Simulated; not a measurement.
# AsO6Ba6B2, a composed functional: a self-consistent calculation at fixed positions

Program: an electronic-structure code (development build), plane waves with its own PAW datasets. The cell is a crystal's, with a point defect. It was generated, and needn't be a real material.

## Input

Lengths are in Å, energies in eV and positions fractional. Keys for the starting density, mixing and convergence are left out.

```yaml
crystal:
  lattice:
    - [5.756086, 0.099921, -0.014982]
    - [-2.791509, 4.635711, -0.065582]
    - [-0.036874, -0.207676, 13.957332]
  atoms:
    - { symbol: As, position: [0.002393, 0.989637, 0.011692] }
    - { symbol: O, position: [0.560712, 0.045121, 0.260069] }
    - { symbol: O, position: [0.531633, 0.605812, 0.756256] }
    - { symbol: O, position: [0.977306, 0.485365, 0.259869] }
    - { symbol: O, position: [0.518673, 0.010638, 0.746447] }
    - { symbol: O, position: [0.52564, 0.437718, 0.257642] }
    - { symbol: O, position: [0.042836, 0.499022, 0.748987] }
    - { symbol: Ba, position: [0.330974, 0.691484, 0.100955] }
    - { symbol: Ba, position: [0.637548, 0.310906, 0.609819] }
    - { symbol: Ba, position: [0.328826, 0.670239, 0.395979] }
    - { symbol: Ba, position: [0.65402, 0.32237, 0.895414] }
    - { symbol: B, position: [0.322598, 0.655788, 0.767073] }
    - { symbol: B, position: [0.669892, 0.333329, 0.242029] }
    - { symbol: Ba, position: [0.978219, 0.979358, 0.243193] }
    - { symbol: Ba, position: [0.985964, 0.007246, 0.746988] }
kpoints:
  mp_grid: { grid: [4, 4, 2], shift: [0.5, 0.5, 0.0] }
magnetization:
  spin_polarized: false
scf:
  occupations: { method: fermi_dirac }
  lower_state_search: "off"
hamiltonian:
  pseudopotentials: { kind: paw }
  xc: { exchange: { rpw86: 0.76, rpbe: 0.24 }, correlation: lyp }
basis:
  ecutwfc: 420
```

## Result

- Free energy: -44588.1010 eV per cell, -2972.5401 eV per atom (its zero depends on the PAW datasets)
- Energy extrapolated to zero smearing: -44588.0051 eV per cell
- Valence electrons: 117
- k-points at the start of the run: 16
- Spin: not polarised

Electrons near each atom are the smooth valence density's integral over a sphere (radii in Å: As 1.40, O 0.95, Ba 1.40, B 1.15). The spheres may overlap, only waves up to 11 Å⁻¹ are summed, and the values aren't ionic charges.

| Atom | Electrons |
|---|---|
| As 1 | 14.04 |
| O 2 | 5.87 |
| O 3 | 5.89 |
| O 4 | 5.76 |
| O 5 | 5.72 |
| O 6 | 5.99 |
| O 7 | 5.82 |
| Ba 8 | 7.36 |
| Ba 9 | 7.39 |
| Ba 10 | 7.34 |
| Ba 11 | 7.38 |
| B 12 | 4.36 |
| B 13 | 5.45 |
| Ba 14 | 7.42 |
| Ba 15 | 7.44 |

Long-wave Fourier components of the smooth valence density, as its integral over the cell times exp(-iG·r), in electrons:

| h k l | d, Å | Re | Im |
|---|---|---|---|
| 0 0 1 | 13.952 | 14.7 | -0.64 |
| 0 0 2 | 6.976 | -33.3 | -0.67 |
| 1 0 0 | 4.982 | -0.54 | 4.13 |
| 1 -1 0 | 4.826 | -2.00 | 0.51 |
| 1 0 -1 | 4.722 | 18.3 | 2.38 |
| 0 1 0 | 4.682 | 3.53 | 0.00 |
| 1 0 1 | 4.662 | 7.71 | -2.51 |
| 0 0 3 | 4.651 | 14.5 | -3.19 |
| 1 -1 1 | 4.577 | 14.0 | -0.90 |
| 1 -1 -1 | 4.544 | 11.2 | -1.20 |
| 0 1 -1 | 4.480 | 8.57 | 1.67 |
| 0 1 1 | 4.399 | 16.2 | 1.64 |
| 1 0 -2 | 4.093 | 10.7 | -3.17 |
| 1 0 2 | 4.016 | 10.4 | -8.56 |

This state isn't known to be the ground state.
